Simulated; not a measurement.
# Ir2Nd2Cs2Se6, r2SCAN +U: a self-consistent calculation at fixed positions

Program: an electronic-structure code (development build), plane waves with its own PAW datasets. The cell is a known structure type with other elements put in, at an estimated volume. It was generated, and needn't be a real material.

## Input

Lengths are in Å, energies in eV and positions fractional. Keys for the starting density, mixing and convergence are left out.

```yaml
crystal:
  lattice:
    - [4.168144, 0.0, 0.0]
    - [2.084072, -7.610901, 0.0]
    - [0.0, 0.0, -10.803967]
  atoms:
    - { symbol: Ir, position: [0.45548, 0.08904, 0.75] }
    - { symbol: Ir, position: [0.54452, 0.91096, 0.25] }
    - { symbol: Nd, position: [0.0, 0.0, 0.0] }
    - { symbol: Nd, position: [0.0, 0.0, 0.5] }
    - { symbol: Cs, position: [0.7432, 0.5136, 0.75] }
    - { symbol: Cs, position: [0.2568, 0.4864, 0.25] }
    - { symbol: Se, position: [0.37569, 0.24862, 0.95219] }
    - { symbol: Se, position: [0.62431, 0.75138, 0.45219] }
    - { symbol: Se, position: [0.62431, 0.75138, 0.04781] }
    - { symbol: Se, position: [0.37569, 0.24862, 0.54781] }
    - { symbol: Se, position: [0.06176, 0.87648, 0.75] }
    - { symbol: Se, position: [0.93824, 0.12352, 0.25] }
kpoints:
  mp_grid: { grid: [5, 3, 2], shift: [0.0, 0.5, 0.0] }
magnetization:
  spin_polarized: false
scf:
  occupations: { method: fermi_dirac }
hamiltonian:
  pseudopotentials: { kind: paw }
  xc: r2scan
  hubbard: { projectors: atomic, sites: [{ species: Nd, l: f, u_eff: 2.53 }] }
basis:
  ecutwfc: 500
```

## Result

- Free energy: -82834.2426 eV per cell, -6902.8536 eV per atom (its zero depends on the PAW datasets)
- Energy extrapolated to zero smearing: -82834.0522 eV per cell
- Valence electrons: 176
- k-points at the start of the run: 16 (the crystal's symmetry wasn't imposed)
- Spin: not polarised

Electrons near each atom are the smooth valence density's integral over a sphere (radii in Å: Ir 1.40, Nd 1.40, Cs 1.40, Se 1.40). The spheres may overlap, only waves up to 11 Å⁻¹ are summed, and the values aren't ionic charges.

| Atom | Electrons |
|---|---|
| Ir 1 | 15.81 |
| Ir 2 | 15.81 |
| Nd 3 | 11.53 |
| Nd 4 | 11.53 |
| Cs 5 | 6.69 |
| Cs 6 | 6.69 |
| Se 7 | 15.15 |
| Se 8 | 15.15 |
| Se 9 | 15.15 |
| Se 10 | 15.15 |
| Se 11 | 15.10 |
| Se 12 | 15.10 |

Eigenvalues of the Hubbard occupation matrices (for one spin):

- Nd 3 4f: 0.01 0.01 0.01 0.03 0.07 0.57 0.99
- Nd 4 4f: 0.01 0.01 0.01 0.03 0.07 0.57 0.99

Long-wave Fourier components of the smooth valence density, as its integral over the cell times exp(-iG·r), in electrons:

| h k l | d, Å | Re | Im |
|---|---|---|---|
| 0 1 0 | 7.611 | 57.7 | 0.00 |
| 0 1 1 | 6.222 | 11.6 | 0.00 |
| 0 1 -1 | 6.222 | -11.6 | 0.00 |
| 0 0 2 | 5.402 | -1.01 | 0.00 |
| 0 1 2 | 4.405 | -11.5 | 0.00 |
| 0 1 -2 | 4.405 | -11.5 | 0.00 |
| 1 0 0 | 4.020 | -19.5 | 0.00 |
| 1 1 0 | 4.020 | -19.5 | 0.00 |
| 0 2 0 | 3.805 | -13.5 | 0.00 |
| 1 0 1 | 3.768 | 17.6 | 0.00 |
| 1 0 -1 | 3.768 | -17.6 | 0.00 |
| 1 1 1 | 3.768 | -17.6 | 0.00 |
| 1 1 -1 | 3.768 | 17.6 | 0.00 |
| 0 2 1 | 3.589 | -1.90 | 0.00 |

This state isn't known to be the ground state.
